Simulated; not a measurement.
# Rh9B3Tm3, r2SCAN: a self-consistent calculation at fixed positions

Program: an electronic-structure code (development build), plane waves with its own PAW datasets. The cell is a slab in vacuum. It was generated, and needn't be a real material.

## Input

Lengths are in Å, energies in eV and positions fractional. Keys for the starting density, mixing and convergence are left out.

```yaml
crystal:
  lattice:
    - [4.157359, 0.0, 0.0]
    - [0.01146, -4.156487, 0.0]
    - [0.0, 0.0, 22.346231]
  atoms:
    - { symbol: Rh, position: [0.029624, 0.528256, 0.137368] }
    - { symbol: Rh, position: [0.005052, 0.485264, 0.322894] }
    - { symbol: Rh, position: [0.037905, 0.497056, 0.508774] }
    - { symbol: Rh, position: [0.49479, 0.556706, 0.043804] }
    - { symbol: Rh, position: [0.520941, 0.448555, 0.236601] }
    - { symbol: Rh, position: [0.472312, 0.500206, 0.421369] }
    - { symbol: Rh, position: [0.485776, 0.001755, 0.132354] }
    - { symbol: Rh, position: [0.454425, 0.000209, 0.33198] }
    - { symbol: Rh, position: [0.484963, 0.031349, 0.511396] }
    - { symbol: B, position: [0.492548, 0.518582, 0.131584] }
    - { symbol: B, position: [0.493369, 0.473793, 0.333084] }
    - { symbol: B, position: [0.509798, 0.514961, 0.519102] }
    - { symbol: Tm, position: [0.990893, 0.059719, 0.044217] }
    - { symbol: Tm, position: [0.977282, 0.055668, 0.237815] }
    - { symbol: Tm, position: [0.030313, 0.010505, 0.418229] }
kpoints:
  mp_grid: { grid: [4, 4, 1], shift: [0.5, 0.5, 0.0] }
magnetization:
  spin_polarized: false
scf:
  occupations: { method: fermi_dirac }
  lower_state_search: standard
hamiltonian:
  pseudopotentials: { kind: paw }
  xc: r2scan
basis:
  ecutwfc: 500
```

## Result

- Free energy: -96976.8200 eV per cell, -6465.1213 eV per atom (its zero depends on the PAW datasets)
- Energy extrapolated to zero smearing: -96976.1476 eV per cell
- Valence electrons: 231
- k-points at the start of the run: 8
- Spin: not polarised

Electrons near each atom are the smooth valence density's integral over a sphere (radii in Å: Rh 1.40, B 1.15, Tm 1.40). The spheres may overlap, only waves up to 11 Å⁻¹ are summed, and the values aren't ionic charges.

| Atom | Electrons |
|---|---|
| Rh 1 | 16.53 |
| Rh 2 | 16.60 |
| Rh 3 | 16.42 |
| Rh 4 | 16.40 |
| Rh 5 | 16.42 |
| Rh 6 | 16.58 |
| Rh 7 | 16.52 |
| Rh 8 | 16.61 |
| Rh 9 | 16.39 |
| B 10 | 3.54 |
| B 11 | 3.55 |
| B 12 | 3.18 |
| Tm 13 | 20.91 |
| Tm 14 | 21.09 |
| Tm 15 | 21.07 |

Long-wave Fourier components of the smooth valence density, as its integral over the cell times exp(-iG·r), in electrons:

| h k l | d, Å | Re | Im |
|---|---|---|---|
| 0 0 1 | 22.346 | -22.9 | -127 |
| 0 0 2 | 11.173 | 26.3 | -4.48 |
| 0 0 3 | 7.449 | -13.4 | -37.3 |
| 0 0 4 | 5.587 | 21.2 | -19.2 |
| 0 0 5 | 4.469 | -14.8 | -23.0 |
| 1 0 0 | 4.157 | 9.34 | -13.1 |
| 0 1 0 | 4.157 | 8.68 | -15.7 |
| 1 0 1 | 4.087 | -1.85 | 2.31 |
| 1 0 -1 | 4.087 | 7.24 | 17.3 |
| 0 1 1 | 4.086 | -9.12 | -2.17 |
| 0 1 -1 | 4.086 | 12.9 | 8.48 |
| 1 0 2 | 3.896 | 3.37 | -5.94 |
| 1 0 -2 | 3.896 | -7.04 | -10.4 |
| 0 1 2 | 3.896 | 3.83 | 8.21 |

This state isn't known to be the ground state.
